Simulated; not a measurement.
# Pt20Sr4, r2SCAN: a self-consistent calculation at fixed positions

Program: an electronic-structure code (development build), plane waves with its own PAW datasets. The cell is strained, with displaced atoms. It was generated, and needn't be a real material.

## Input

Lengths are in Å, energies in eV and positions fractional. Keys for the starting density, mixing and convergence are left out.

```yaml
crystal:
  lattice:
    - [8.459657, 4.706376, 0.168684]
    - [-2.847377, 4.753992, -0.022593]
    - [5.808183, 0.023299, 8.964689]
  atoms:
    - { symbol: Pt, position: [0.130004, 0.872047, 0.239072] }
    - { symbol: Pt, position: [0.626041, 0.383477, 0.247653] }
    - { symbol: Pt, position: [0.373636, 0.628162, 0.746084] }
    - { symbol: Pt, position: [0.879274, 0.122638, 0.752902] }
    - { symbol: Pt, position: [0.117516, 0.392383, 0.258228] }
    - { symbol: Pt, position: [0.623336, 0.855682, 0.248888] }
    - { symbol: Pt, position: [0.378596, 0.114496, 0.749534] }
    - { symbol: Pt, position: [0.872305, 0.619351, 0.753753] }
    - { symbol: Pt, position: [0.372716, 0.123803, 0.255489] }
    - { symbol: Pt, position: [0.130077, 0.365254, 0.743563] }
    - { symbol: Pt, position: [0.879299, 0.628186, 0.249349] }
    - { symbol: Pt, position: [0.619686, 0.876559, 0.750707] }
    - { symbol: Pt, position: [0.167698, 0.506472, 0.000146] }
    - { symbol: Pt, position: [0.663303, 0.990707, 0.99544] }
    - { symbol: Pt, position: [0.414625, 0.246381, 0.503187] }
    - { symbol: Pt, position: [0.916004, 0.75382, 0.501072] }
    - { symbol: Pt, position: [0.327417, 0.005781, 0.010695] }
    - { symbol: Pt, position: [0.078998, 0.25519, 0.500478] }
    - { symbol: Pt, position: [0.840168, 0.494548, 0.991493] }
    - { symbol: Pt, position: [0.575508, 0.736847, 0.501536] }
    - { symbol: Sr, position: [0.997405, 0.001914, 0.998723] }
    - { symbol: Sr, position: [0.504695, 0.491503, 0.993795] }
    - { symbol: Sr, position: [0.246714, 0.737448, 0.495376] }
    - { symbol: Sr, position: [0.744873, 0.241513, 0.495633] }
kpoints:
  mp_grid: { grid: [2, 4, 2], shift: [0.5, 0.5, 0.0] }
magnetization:
  spin_polarized: false
scf:
  occupations: { method: fermi_dirac }
  lower_state_search: "off"
hamiltonian:
  pseudopotentials: { kind: paw }
  xc: r2scan
basis:
  ecutwfc: 500
```

## Result

- Free energy: -264969.3816 eV per cell, -11040.3909 eV per atom (its zero depends on the PAW datasets)
- Energy extrapolated to zero smearing: -264969.0959 eV per cell
- Valence electrons: 400
- k-points at the start of the run: 8
- Spin: not polarised

Electrons near each atom are the smooth valence density's integral over a sphere (radii in Å: Pt 1.40, Sr 1.40). The spheres may overlap, only waves up to 11 Å⁻¹ are summed, and the values aren't ionic charges.

| Atom | Electrons |
|---|---|
| Pt 1 | 17.05 |
| Pt 2 | 16.99 |
| Pt 3 | 17.03 |
| Pt 4 | 17.02 |
| Pt 5 | 16.99 |
| Pt 6 | 16.96 |
| Pt 7 | 16.97 |
| Pt 8 | 16.98 |
| Pt 9 | 16.96 |
| Pt 10 | 17.01 |
| Pt 11 | 16.99 |
| Pt 12 | 16.97 |
| Pt 13 | 17.00 |
| Pt 14 | 16.99 |
| Pt 15 | 17.00 |
| Pt 16 | 16.99 |
| Pt 17 | 17.01 |
| Pt 18 | 17.00 |
| Pt 19 | 17.03 |
| Pt 20 | 17.03 |
| Sr 21 | 8.02 |
| Sr 22 | 8.03 |
| Sr 23 | 8.03 |
| Sr 24 | 8.02 |

Long-wave Fourier components of the smooth valence density, as its integral over the cell times exp(-iG·r), in electrons:

| h k l | d, Å | Re | Im |
|---|---|---|---|
| 0 0 1 | 8.865 | -0.29 | 0.87 |
| 1 0 1 | 8.618 | -0.09 | 0.58 |
| 1 0 0 | 8.368 | 0.35 | -2.03 |
| 0 1 -1 | 5.298 | -0.99 | -0.93 |
| 0 1 0 | 5.276 | -2.70 | 3.39 |
| 1 0 2 | 5.123 | -4.66 | 1.22 |
| 1 0 -1 | 4.966 | 2.92 | 2.61 |
| 1 -1 1 | 4.873 | -89.9 | -2.57 |
| 2 0 1 | 4.836 | -89.9 | -0.55 |
| 1 1 0 | 4.742 | -87.7 | -3.87 |
| 0 0 2 | 4.432 | -29.4 | -0.17 |
| 1 -1 2 | 4.315 | -1.14 | -0.36 |
| 2 0 2 | 4.309 | -1.58 | -0.42 |
| 1 -1 0 | 4.228 | -1.36 | 0.29 |

This state isn't known to be the ground state.
